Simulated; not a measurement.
# FeCl3Rb, PBE +U: a self-consistent calculation at fixed positions

Program: an electronic-structure code (development build), plane waves with its own PAW datasets. The cell is a known structure type with other elements put in, at an estimated volume. It was generated, and needn't be a real material.

## Input

Lengths are in Å, energies in eV and positions fractional. Keys for the starting density, mixing and convergence are left out.

```yaml
crystal:
  lattice:
    - [4.93367697, 0.0, 0.0]
    - [0.0, 4.93367697, 0.0]
    - [0.0, 0.0, 4.93367697]
  atoms:
    - { symbol: Fe, position: [0.0, 0.0, 0.0], spin: 4.0 }
    - { symbol: Cl, position: [0.5, 0.0, 0.0] }
    - { symbol: Cl, position: [0.0, 0.5, 0.0] }
    - { symbol: Cl, position: [0.0, 0.0, 0.5] }
    - { symbol: Rb, position: [0.5, 0.5, 0.5] }
kpoints:
  mp_grid: { grid: [4, 4, 4], shift: [0.5, 0.5, 0.5] }
magnetization:
  spin_polarized: true
scf:
  occupations: { method: gaussian, width: 0.0642 }
hamiltonian:
  pseudopotentials: { kind: paw }
  xc: pbe
  hubbard:
    projectors: all-electron-ortho-atomic
    sites: [{ species: Fe, l: d, u_eff: 4.01 }]
basis:
  ecutwfc: 420
```

## Result

- Free energy: -10991.4738 eV per cell, -2198.2948 eV per atom (its zero depends on the PAW datasets)
- Energy extrapolated to zero smearing: -10991.4738 eV per cell
- Valence electrons: 46
- k-points at the start of the run: 32 (the crystal's symmetry wasn't imposed)
- Spin: collinear
- Total spin moment of the cell: about 4.0 μB

Electrons near each atom are the smooth valence density's integral over a sphere (radii in Å: Fe 1.40, Cl 1.28, Rb 1.40). The spheres may overlap, only waves up to 11 Å⁻¹ are summed, and the values aren't ionic charges. The spin moments are the program's own, from other spheres that don't overlap.

| Atom | Electrons | Spin moment, μB |
|---|---|---|
| Fe 1 | 15.04 | 3.60 |
| Cl 2 | 6.28 | 0.06 |
| Cl 3 | 6.28 | 0.06 |
| Cl 4 | 6.28 | 0.05 |
| Rb 5 | 7.47 | 0.00 |

Eigenvalues of the Hubbard occupation matrices (spin up; spin down):

- Fe 1 3d: 0.99 0.99 1.00 1.00 1.00; 0.03 0.04 0.10 0.11 0.99

Long-wave Fourier components of the smooth valence density, as its integral over the cell times exp(-iG·r), in electrons:

| h k l | d, Å | Re | Im |
|---|---|---|---|
| 0 0 1 | 4.934 | 12.6 | 0.00 |
| 0 1 0 | 4.934 | 12.7 | 0.00 |
| 1 0 0 | 4.934 | 12.7 | 0.00 |
| 0 1 1 | 3.489 | 12.7 | 0.00 |
| 0 1 -1 | 3.489 | 12.7 | 0.00 |
| 1 0 1 | 3.489 | 12.7 | 0.00 |
| 1 0 -1 | 3.489 | 12.7 | 0.00 |
| 1 1 0 | 3.489 | 12.8 | 0.00 |
| 1 -1 0 | 3.489 | 12.7 | 0.00 |
| 1 1 1 | 2.849 | -2.71 | 0.00 |
| 1 1 -1 | 2.849 | -2.71 | 0.00 |
| 1 -1 1 | 2.849 | -2.80 | 0.00 |
| 1 -1 -1 | 2.849 | -2.80 | 0.00 |
| 0 0 2 | 2.467 | 20.5 | 0.00 |

This state isn't known to be the ground state.
